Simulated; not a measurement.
# CdN3B6K, r2SCAN: a self-consistent calculation at fixed positions

Program: an electronic-structure code (development build), plane waves with its own PAW datasets. The cell is a known structure type with other elements put in, at an estimated volume. It was generated, and needn't be a real material.

## Input

Lengths are in Å, energies in eV and positions fractional. Keys for the starting density, mixing and convergence are left out.

```yaml
crystal:
  lattice:
    - [3.687079, 2.128734, 2.975665]
    - [-3.687079, 2.128734, 2.975665]
    - [0.0, -4.257477, 2.975665]
  atoms:
    - { symbol: Cd, position: [0.0123, 0.0122, 0.0123] }
    - { symbol: "N", position: [0.0294, 0.0757, 0.4633] }
    - { symbol: "N", position: [0.4633, 0.0294, 0.0757] }
    - { symbol: "N", position: [0.0757, 0.4633, 0.0294] }
    - { symbol: B, position: [0.8367, 0.0636, 0.5892] }
    - { symbol: B, position: [0.5892, 0.8367, 0.0636] }
    - { symbol: B, position: [0.0636, 0.5892, 0.8367] }
    - { symbol: B, position: [0.2325, 0.0682, 0.577] }
    - { symbol: B, position: [0.577, 0.2325, 0.0682] }
    - { symbol: B, position: [0.0682, 0.577, 0.2325] }
    - { symbol: K, position: [0.5476, 0.5475, 0.5476] }
kpoints:
  mp_grid: { grid: [4, 4, 4], shift: [0.0, 0.0, 0.0] }
magnetization:
  spin_polarized: false
scf:
  occupations: { method: tetrahedron }
  lower_state_search: "off"
hamiltonian:
  pseudopotentials: { kind: paw }
  xc: r2scan
basis:
  ecutwfc: 500
```

## Result

- Free energy: -11887.8113 eV per cell, -1080.7101 eV per atom (its zero depends on the PAW datasets)
- Valence electrons: 62
- k-points at the start of the run: 36
- Spin: not polarised

Electrons near each atom are the smooth valence density's integral over a sphere (radii in Å: Cd 1.40, N 1.02, B 1.15, K 1.40). The spheres may overlap, only waves up to 11 Å⁻¹ are summed, and the values aren't ionic charges.

| Atom | Electrons |
|---|---|
| Cd 1 | 18.90 |
| N 2 | 5.79 |
| N 3 | 5.79 |
| N 4 | 5.79 |
| B 5 | 3.90 |
| B 6 | 3.90 |
| B 7 | 3.90 |
| B 8 | 3.84 |
| B 9 | 3.84 |
| B 10 | 3.84 |
| K 11 | 7.91 |

Long-wave Fourier components of the smooth valence density, as its integral over the cell times exp(-iG·r), in electrons:

| h k l | d, Å | Re | Im |
|---|---|---|---|
| 0 0 1 | 5.194 | 15.9 | -2.80 |
| 0 1 0 | 5.194 | 15.9 | -2.79 |
| 1 0 0 | 5.194 | 15.9 | -2.80 |
| 0 1 -1 | 3.687 | 14.9 | 1.93 |
| 1 0 -1 | 3.687 | 14.9 | -1.92 |
| 1 -1 0 | 3.687 | 14.9 | 1.90 |
| 0 1 1 | 3.659 | 13.1 | -4.10 |
| 1 0 1 | 3.659 | 13.1 | -4.11 |
| 1 1 0 | 3.659 | 13.1 | -4.10 |
| 1 -1 1 | 3.007 | -2.01 | 2.40 |
| 1 -1 -1 | 3.007 | -2.01 | -2.42 |
| 1 1 -1 | 3.007 | -2.01 | 2.42 |
| 1 1 1 | 2.976 | -0.60 | 7.34 |
| 0 0 2 | 2.597 | 23.9 | -9.38 |

This state isn't known to be the ground state.
